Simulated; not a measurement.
# Se2ClK, a composed functional with spin-orbit coupling: a self-consistent calculation at fixed positions

Program: an electronic-structure code (development build), plane waves with its own PAW datasets. The cell is a known structure type with other elements put in, at an estimated volume. It was generated, and needn't be a real material.

## Input

Lengths are in Å, energies in eV and positions fractional. Keys for the starting density, mixing and convergence are left out.

```yaml
crystal:
  lattice:
    - [2.112133, 3.658318, 0.0]
    - [-2.112133, 3.658318, 0.0]
    - [0.0, -2.438879, 7.709622]
  atoms:
    - { symbol: Se, position: [0.23382, 0.23382, 0.70146] }
    - { symbol: Se, position: [0.76618, 0.76618, 0.29854] }
    - { symbol: Cl, position: [0.5, 0.5, 0.5] }
    - { symbol: K, position: [0.0, 0.0, 0.0] }
kpoints:
  mp_grid: { grid: [3, 3, 1], shift: [0, 0, 0] }
magnetization:
  noncollinear: true
  spin_orbit: true
scf:
  occupations: { method: gaussian, width: 0.1376 }
hamiltonian:
  pseudopotentials: { kind: paw_fr }
  xc:
    exchange: pbe
    correlation: pbe
    exx: { coeff: 0.324, omega: 0.239 }
basis:
  ecutwfc: 420
```

## Result

The hybrid ran on the mesh above. Its free energy and density were then corrected to a 5×5×3 mesh, by adding the change that a PBE run showed between the two meshes.

- Free energy: -13556.4118 eV per cell, -3389.1030 eV per atom (its zero depends on the PAW datasets)
- Valence electrons: 48
- k-points at the start of the run: 4
- Spin: spinor wavefunctions, with every site's spin moment under 0.01 μB

Electrons near each atom are the smooth valence density's integral over a sphere (radii in Å: Se 1.40, Cl 1.28, K 1.40). The spheres may overlap, only waves up to 11 Å⁻¹ are summed, and the values aren't ionic charges.

| Atom | Electrons |
|---|---|
| Se 1 | 14.63 |
| Se 2 | 14.63 |
| Cl 3 | 5.94 |
| K 4 | 7.82 |

Long-wave Fourier components of the smooth valence density, as its integral over the cell times exp(-iG·r), in electrons:

| h k l | d, Å | Re | Im |
|---|---|---|---|
| 0 0 1 | 7.710 | -7.35 | 0.00 |
| 0 0 2 | 3.855 | -9.87 | 0.00 |
| 0 1 0 | 3.613 | 4.04 | 0.00 |
| 1 1 -1 | 3.613 | 4.04 | 0.00 |
| 1 0 0 | 3.613 | 4.04 | 0.00 |
| 0 1 -1 | 3.488 | -13.4 | 0.00 |
| 1 0 -1 | 3.488 | -13.4 | 0.00 |
| 1 1 0 | 3.488 | -13.4 | 0.00 |
| 1 1 -2 | 3.091 | 29.0 | 0.00 |
| 0 1 1 | 3.091 | 29.0 | 0.00 |
| 1 0 1 | 3.091 | 29.0 | 0.00 |
| 0 1 -2 | 2.869 | 11.8 | 0.00 |
| 1 0 -2 | 2.869 | 11.8 | 0.00 |
| 1 1 1 | 2.869 | 11.8 | 0.00 |

A later search on this cell and these settings reached a lower state, so the state above isn't the ground state.
